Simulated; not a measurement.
# OH2, LC-ωPBE: a self-consistent calculation at fixed positions

Program: an electronic-structure code (development build), plane waves with its own PAW datasets. The system is an isolated atom, molecule or cluster in a periodic box.

## Input

Lengths are in Å, energies in eV and positions fractional. Keys for the starting density, mixing and convergence are left out.

```yaml
crystal:
  lattice:
    - [9.699678, 0.0, 0.0]
    - [0.0, 9.902021, 0.0]
    - [0.0, 0.0, 10.657041]
  atoms:
    - { symbol: O, position: [0.474595586, 0.49741595, 0.494918551] }
    - { symbol: H, position: [0.525404414, 0.464897465, 0.56803914] }
    - { symbol: H, position: [0.525327718, 0.535102535, 0.43196086] }
kpoints:
  mp_grid: { grid: [1, 1, 1], shift: [0, 0, 0] }
magnetization:
  spin_polarized: false
scf:
  occupations: { method: gaussian, width: 0.0907 }
hamiltonian:
  pseudopotentials: { kind: paw }
  xc: lc_wpbe
basis:
  ecutwfc: 420
```

## Result

- Free energy: -600.2395 eV per cell, -200.0798 eV per atom (its zero depends on the PAW datasets)
- Valence electrons: 8
- k-points at the start of the run: 1
- Spin: not polarised

Electrons near each atom are the smooth valence density's integral over a sphere (radii in Å: O 0.95, H 0.66). The spheres may overlap, only waves up to 11 Å⁻¹ are summed, and the values aren't ionic charges.

| Atom | Electrons |
|---|---|
| O 1 | 6.03 |
| H 2 | 1.02 |
| H 3 | 1.20 |

Long-wave Fourier components of the smooth valence density, as its integral over the cell times exp(-iG·r), in electrons:

| h k l | d, Å | Re | Im |
|---|---|---|---|
| 0 0 1 | 10.657 | -7.66 | -0.21 |
| 0 1 0 | 9.902 | -7.67 | -0.11 |
| 1 0 0 | 9.700 | -7.60 | -0.83 |
| 0 1 1 | 7.254 | 7.41 | 0.30 |
| 0 1 -1 | 7.254 | 7.28 | -0.10 |
| 1 0 1 | 7.173 | 7.24 | 1.01 |
| 1 0 -1 | 7.173 | 7.31 | 0.62 |
| 1 1 0 | 6.929 | 7.28 | 0.90 |
| 1 -1 0 | 6.929 | 7.30 | 0.70 |
| 1 1 1 | 5.809 | -7.01 | -1.06 |
| 1 1 -1 | 5.809 | -6.94 | -0.71 |
| 1 -1 1 | 5.809 | -6.90 | -0.90 |
| 1 -1 -1 | 5.809 | -7.09 | -0.49 |
| 0 0 2 | 5.329 | 6.73 | 0.38 |

This state isn't known to be the ground state.
